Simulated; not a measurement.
# Y, a composed functional: a self-consistent calculation at fixed positions

Program: an electronic-structure code (development build), plane waves with its own PAW datasets. The cell is a known structure type with other elements put in, then strained and with its atoms displaced. It was generated, and needn't be a real material.

## Input

Lengths are in Å, energies in eV and positions fractional. Keys for the starting density, mixing and convergence are left out.

```yaml
crystal:
  lattice:
    - [-1.949976, 1.966232, 1.789921]
    - [1.972234, -1.946402, 1.792349]
    - [1.915775, 1.912201, -1.77009]
  atoms:
    - { symbol: "Y", position: [0.000552, 0.998828, 0.987616] }
kpoints:
  mp_grid: { grid: [7, 7, 7], shift: [0.5, 0.0, 0.0] }
magnetization:
  spin_polarized: false
scf:
  occupations: { method: gaussian, width: 0.2916 }
  lower_state_search: "off"
hamiltonian:
  pseudopotentials: { kind: paw }
  xc: { exchange: slater, correlation: pbe }
basis:
  ecutwfc: 420
```

## Result

- Free energy: -3701.8008 eV per cell, -3701.8008 eV per atom (its zero depends on the PAW datasets)
- Energy extrapolated to zero smearing: -3701.7607 eV per cell
- Valence electrons: 11
- k-points at the start of the run: 172
- Spin: not polarised

Electrons near each atom are the smooth valence density's integral over a sphere (radii in Å: Y 1.40). The spheres may overlap, only waves up to 11 Å⁻¹ are summed, and the values aren't ionic charges.

| Atom | Electrons |
|---|---|
| Y 1 | 9.01 |

Long-wave Fourier components of the smooth valence density, as its integral over the cell times exp(-iG·r), in electrons:

| h k l | d, Å | Re | Im |
|---|---|---|---|
| 1 -1 0 | 2.770 | 4.71 | -0.05 |
| 0 0 1 | 2.721 | 4.60 | 0.36 |
| 0 1 0 | 2.650 | 4.46 | 0.03 |
| 1 0 0 | 2.646 | 4.44 | -0.02 |
| 1 0 -1 | 2.619 | 4.38 | -0.36 |
| 0 1 -1 | 2.617 | 4.38 | -0.31 |
| 1 -1 -1 | 1.944 | 2.73 | -0.24 |
| 1 -1 1 | 1.939 | 2.72 | 0.18 |
| 1 1 -1 | 1.791 | 2.26 | -0.17 |
| 1 -2 0 | 1.576 | 1.50 | -0.03 |
| 2 -1 0 | 1.573 | 1.49 | -0.02 |
| 2 -1 -1 | 1.569 | 1.47 | -0.14 |
| 1 -2 1 | 1.568 | 1.47 | 0.09 |
| 0 1 1 | 1.564 | 1.45 | 0.12 |

This state isn't known to be the ground state.
